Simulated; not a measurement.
# As2Li2O6, HSE06: a self-consistent calculation at fixed positions

Program: an electronic-structure code (development build), plane waves with its own PAW datasets. The cell matches entry 1529820 of the Crystallography Open Database, at 0.993 times its volume per atom.

## Input

Lengths are in Å, energies in eV and positions fractional. Keys for the starting density, mixing and convergence are left out.

```yaml
crystal:
  lattice:
    - [2.398541, 4.154394, 0.0]
    - [-2.398541, 4.154394, 0.0]
    - [0.0, -2.769596, 4.725914]
  atoms:
    - { symbol: As, position: [0.3386, 0.3386, 0.0158] }
    - { symbol: As, position: [0.6614, 0.6614, 0.9842] }
    - { symbol: Li, position: [0.139, 0.139, 0.417] }
    - { symbol: Li, position: [0.861, 0.861, 0.583] }
    - { symbol: O, position: [0.2987, 0.5477, 0.7821] }
    - { symbol: O, position: [0.9357, 0.2987, 0.7821] }
    - { symbol: O, position: [0.5477, 0.9357, 0.7821] }
    - { symbol: O, position: [0.7013, 0.4523, 0.2179] }
    - { symbol: O, position: [0.0643, 0.7013, 0.2179] }
    - { symbol: O, position: [0.4523, 0.0643, 0.2179] }
kpoints:
  mp_grid: { grid: [3, 3, 2], shift: [0, 0, 0] }
magnetization:
  spin_polarized: false
scf:
  occupations: { method: methfessel_paxton, width: 0.0206 }
hamiltonian:
  pseudopotentials: { kind: paw }
  xc: hse06
basis:
  ecutwfc: 420
```

## Result

The hybrid ran on the mesh above. Its free energy and density were then corrected to a 5×5×4 mesh, by adding the change that a PBE run showed between the two meshes.

- Free energy: -13528.2466 eV per cell, -1352.8247 eV per atom (its zero depends on the PAW datasets)
- Valence electrons: 72
- k-points at the start of the run: 10
- Spin: not polarised

Electrons near each atom are the smooth valence density's integral over a sphere (radii in Å: As 1.40, Li 1.40, O 0.95). The spheres may overlap, only waves up to 11 Å⁻¹ are summed, and the values aren't ionic charges.

| Atom | Electrons |
|---|---|
| As 1 | 16.38 |
| As 2 | 16.38 |
| Li 3 | 3.20 |
| Li 4 | 3.20 |
| O 5 | 5.86 |
| O 6 | 5.86 |
| O 7 | 5.86 |
| O 8 | 5.86 |
| O 9 | 5.86 |
| O 10 | 5.86 |

Long-wave Fourier components of the smooth valence density, as the integral over the cell of the density times exp(-iG·r), in electrons:

| h k l | d, Å | Re | Im |
|---|---|---|---|
| 0 0 1 | 4.726 | 26.6 | 0.00 |
| 0 1 0 | 3.987 | -12.7 | 0.00 |
| 1 0 0 | 3.987 | -12.7 | 0.00 |
| 1 1 -1 | 3.987 | -12.7 | 0.00 |
| 0 1 -1 | 3.584 | -13.4 | 0.00 |
| 1 0 -1 | 3.584 | -13.4 | 0.00 |
| 1 1 0 | 3.584 | -13.4 | 0.00 |
| 0 1 1 | 2.696 | -12.8 | 0.00 |
| 1 0 1 | 2.696 | -12.8 | 0.00 |
| 1 1 -2 | 2.696 | -12.8 | 0.00 |
| 1 -1 0 | 2.398 | 9.37 | 0.00 |
| 1 2 -1 | 2.398 | 9.37 | 0.00 |
| 2 1 -1 | 2.398 | 9.37 | 0.00 |
| 0 0 2 | 2.363 | -2.51 | 0.00 |

This state isn't known to be the ground state.
